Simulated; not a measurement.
# O4Se4TiGd4, a composed functional: a self-consistent calculation at fixed positions

Program: an electronic-structure code (development build), plane waves with its own PAW datasets. The cell is a slab in vacuum. It was generated, and needn't be a real material.

## Input

Lengths are in Å, energies in eV and positions fractional. Keys for the starting density, mixing and convergence are left out.

```yaml
crystal:
  lattice:
    - [9.544063, 0.0, 0.0]
    - [-0.660757, 3.663958, 0.0]
    - [0.0, 0.0, 22.62228737]
  atoms:
    - { symbol: O, position: [0.251251, 0.932353, 0.50207128] }
    - { symbol: O, position: [0.437924, 0.512596, 0.47260506] }
    - { symbol: Se, position: [0.7592, 0.625947, 0.56802572] }
    - { symbol: Se, position: [0.941142, 0.717335, 0.4280242] }
    - { symbol: Se, position: [0.368386, 0.930277, 0.37573566] }
    - { symbol: Se, position: [0.344902, 0.484625, 0.62426434] }
    - { symbol: Ti, position: [0.824982, 0.188599, 0.48988506] }
    - { symbol: Gd, position: [0.10443, 0.881993, 0.58912605] }
    - { symbol: Gd, position: [0.59311, 0.515277, 0.41068147] }
    - { symbol: O, position: [0.014249, 0.334551, 0.53245951] }
    - { symbol: O, position: [0.658153, 0.058611, 0.45288901] }
    - { symbol: Gd, position: [0.198391, 0.320523, 0.45108797] }
    - { symbol: Gd, position: [0.493587, 0.049291, 0.54644247] }
kpoints:
  mp_grid: { grid: [2, 5, 1], shift: [0.0, 0.5, 0.0] }
magnetization:
  spin_polarized: false
scf:
  occupations: { method: fermi_dirac }
  lower_state_search: "off"
hamiltonian:
  pseudopotentials: { kind: paw }
  xc: { exchange: { b88: 0.27, slater: 0.73 }, correlation: lda }
efield:
  axis: 3
  dipole_correction: true
  amplitude: -0.197
basis:
  ecutwfc: 420
```

## Result

- Free energy: -63226.8076 eV per cell, -4863.6006 eV per atom (its zero depends on the PAW datasets)
- Energy extrapolated to zero smearing: -63225.1850 eV per cell
- Valence electrons: 172
- k-points at the start of the run: 6
- Spin: not polarised

Electrons near each atom are the smooth valence density's integral over a sphere (radii in Å: O 0.95, Se 1.40, Ti 1.40, Gd 1.40). The spheres may overlap, only waves up to 11 Å⁻¹ are summed, and the values aren't ionic charges.

| Atom | Electrons |
|---|---|
| O 1 | 5.68 |
| O 2 | 5.65 |
| Se 3 | 15.07 |
| Se 4 | 15.10 |
| Se 5 | 14.97 |
| Se 6 | 15.03 |
| Ti 7 | 11.55 |
| Gd 8 | 15.80 |
| Gd 9 | 16.19 |
| O 10 | 5.62 |
| O 11 | 5.81 |
| Gd 12 | 16.07 |
| Gd 13 | 15.77 |

Long-wave Fourier components of the smooth valence density, as its integral over the cell times exp(-iG·r), in electrons:

| h k l | d, Å | Re | Im |
|---|---|---|---|
| 0 0 1 | 22.622 | -151 | -2.82 |
| 0 0 2 | 11.311 | 96.4 | 5.13 |
| 1 0 0 | 9.393 | -13.8 | -14.6 |
| 1 0 1 | 8.675 | 13.5 | 14.5 |
| 1 0 -1 | 8.675 | 4.44 | 2.77 |
| 0 0 3 | 7.541 | -33.0 | -6.55 |
| 1 0 2 | 7.226 | -4.12 | -3.46 |
| 1 0 -2 | 7.226 | 8.27 | 13.0 |
| 1 0 3 | 5.880 | -7.91 | -10.5 |
| 1 0 -3 | 5.880 | -15.3 | -21.2 |
| 0 0 4 | 5.656 | -15.7 | 6.92 |
| 1 0 4 | 4.845 | 15.2 | 18.3 |
| 1 0 -4 | 4.845 | 11.0 | 14.9 |
| 2 0 0 | 4.696 | -1.88 | 9.14 |

This state isn't known to be the ground state.
